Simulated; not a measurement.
# Pb2CaPt2, PBE: a self-consistent calculation at fixed positions

Program: an electronic-structure code (development build), plane waves with its own PAW datasets. The cell is a known structure type with other elements put in, then strained and with its atoms displaced. It was generated, and needn't be a real material.

## Input

Lengths are in Å, energies in eV and positions fractional. Keys for the starting density, mixing and convergence are left out.

```yaml
crystal:
  lattice:
    - [-0.058051, 4.339223, -0.016301]
    - [4.561264, -0.058051, 0.047607]
    - [2.191884, 2.161035, -5.548532]
  atoms:
    - { symbol: Pb, position: [0.398217, 0.378866, 0.226559] }
    - { symbol: Pb, position: [0.621942, 0.587289, 0.753796] }
    - { symbol: Ca, position: [0.022069, 0.972795, 0.991225] }
    - { symbol: Pt, position: [0.781868, 0.252924, 0.503623] }
    - { symbol: Pt, position: [0.23108, 0.741384, 0.483371] }
kpoints:
  mp_grid: { grid: [5, 4, 3], shift: [0.5, 0.0, 0.5] }
magnetization:
  spin_polarized: false
scf:
  occupations: { method: fermi_dirac }
  lower_state_search: "off"
hamiltonian:
  pseudopotentials: { kind: paw }
  xc: pbe
basis:
  ecutwfc: 420
```

## Result

- Free energy: -50675.8606 eV per cell, -10135.1721 eV per atom (its zero depends on the PAW datasets)
- Energy extrapolated to zero smearing: -50675.8171 eV per cell
- Valence electrons: 74
- k-points at the start of the run: 31
- Spin: not polarised

Electrons near each atom are the smooth valence density's integral over a sphere (radii in Å: Pb 1.40, Ca 1.40, Pt 1.40). The spheres may overlap, only waves up to 11 Å⁻¹ are summed, and the values aren't ionic charges.

| Atom | Electrons |
|---|---|
| Pb 1 | 12.41 |
| Pb 2 | 12.46 |
| Ca 3 | 8.38 |
| Pt 4 | 17.12 |
| Pt 5 | 17.09 |

Long-wave Fourier components of the smooth valence density, as its integral over the cell times exp(-iG·r), in electrons:

| h k l | d, Å | Re | Im |
|---|---|---|---|
| 0 0 1 | 5.563 | -20.9 | -0.70 |
| 0 1 0 | 4.250 | -9.72 | -0.47 |
| 0 1 1 | 4.188 | -3.52 | -0.47 |
| 1 0 1 | 4.051 | -12.8 | -0.56 |
| 1 0 0 | 4.032 | -3.56 | -0.20 |
| 1 -1 0 | 3.184 | -1.56 | -3.15 |
| 1 1 1 | 3.103 | -0.77 | 1.72 |
| 0 1 -1 | 2.907 | 12.5 | 0.99 |
| 0 1 2 | 2.848 | 11.0 | 3.31 |
| 1 0 2 | 2.829 | 20.0 | 0.62 |
| 1 0 -1 | 2.809 | 11.1 | -1.85 |
| 1 -1 1 | 2.788 | 26.7 | -1.85 |
| 0 0 2 | 2.782 | 11.5 | 0.51 |
| 1 -1 -1 | 2.740 | 25.1 | -3.91 |

This state isn't known to be the ground state.
